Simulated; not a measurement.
# V6Ge2N2, a composed functional: a self-consistent calculation at fixed positions

Program: an electronic-structure code (development build), plane waves with its own PAW datasets. The cell is a known structure type with other elements put in, at an estimated volume. It was generated, and needn't be a real material.

## Input

Lengths are in Å, energies in eV and positions fractional. Keys for the starting density, mixing and convergence are left out.

```yaml
crystal:
  lattice:
    - [5.400667, 0.0, 0.0]
    - [0.0, 5.400667, 0.0]
    - [0.0, 0.0, 4.031158]
  atoms:
    - { symbol: V, position: [0.2041, 0.7041, 0.0655] }
    - { symbol: V, position: [0.7041, 0.7959, 0.9345] }
    - { symbol: V, position: [0.7959, 0.2959, 0.0655] }
    - { symbol: V, position: [0.2959, 0.2041, 0.9345] }
    - { symbol: Ge, position: [0.0, 0.5, 0.548] }
    - { symbol: Ge, position: [0.5, 0.0, 0.452] }
    - { symbol: V, position: [0.0, 0.0, 0.5] }
    - { symbol: V, position: [0.5, 0.5, 0.5] }
    - { symbol: "N", position: [0.0, 0.0, 0.0] }
    - { symbol: "N", position: [0.5, 0.5, 0.0] }
kpoints:
  mp_grid: { grid: [4, 4, 5], shift: [0.0, 0.0, 0.5] }
magnetization:
  spin_polarized: false
scf:
  occupations: { method: fermi_dirac }
  lower_state_search: "off"
hamiltonian:
  pseudopotentials: { kind: paw }
  xc: { exchange: r2scan, correlation: pbesol }
basis:
  ecutwfc: 500
```

## Result

- Free energy: -26919.5253 eV per cell, -2691.9525 eV per atom (its zero depends on the PAW datasets)
- Energy extrapolated to zero smearing: -26919.4011 eV per cell
- Valence electrons: 116
- k-points at the start of the run: 18
- Spin: not polarised

Electrons near each atom are the smooth valence density's integral over a sphere (radii in Å: V 1.40, Ge 1.40, N 1.02). The spheres may overlap, only waves up to 11 Å⁻¹ are summed, and the values aren't ionic charges.

| Atom | Electrons |
|---|---|
| V 1 | 12.89 |
| V 2 | 12.89 |
| V 3 | 12.89 |
| V 4 | 12.89 |
| Ge 5 | 13.43 |
| Ge 6 | 13.43 |
| V 7 | 12.74 |
| V 8 | 12.74 |
| N 9 | 5.32 |
| N 10 | 5.32 |

Long-wave Fourier components of the smooth valence density, as the integral over the cell of the density times exp(-iG·r), in electrons:

| h k l | d, Å | Re | Im |
|---|---|---|---|
| 0 0 1 | 4.031 | 3.24 | 0.00 |
| 1 1 0 | 3.819 | 2.18 | 0.00 |
| 1 -1 0 | 3.819 | 2.18 | 0.00 |
| 0 1 1 | 3.231 | 0.00 | -1.96 |
| 0 1 -1 | 3.231 | 0.00 | 1.96 |
| 1 0 1 | 3.231 | 0.00 | 1.96 |
| 1 0 -1 | 3.231 | 0.00 | -1.96 |
| 1 1 1 | 2.772 | 5.99 | -11.8 |
| 1 1 -1 | 2.772 | 5.99 | 11.8 |
| 1 -1 1 | 2.772 | 5.99 | 11.8 |
| 1 -1 -1 | 2.772 | 5.99 | -11.8 |
| 0 2 0 | 2.700 | 14.1 | 0.00 |
| 2 0 0 | 2.700 | 14.1 | 0.00 |
| 1 2 0 | 2.415 | -14.6 | 0.00 |

This state isn't known to be the ground state.
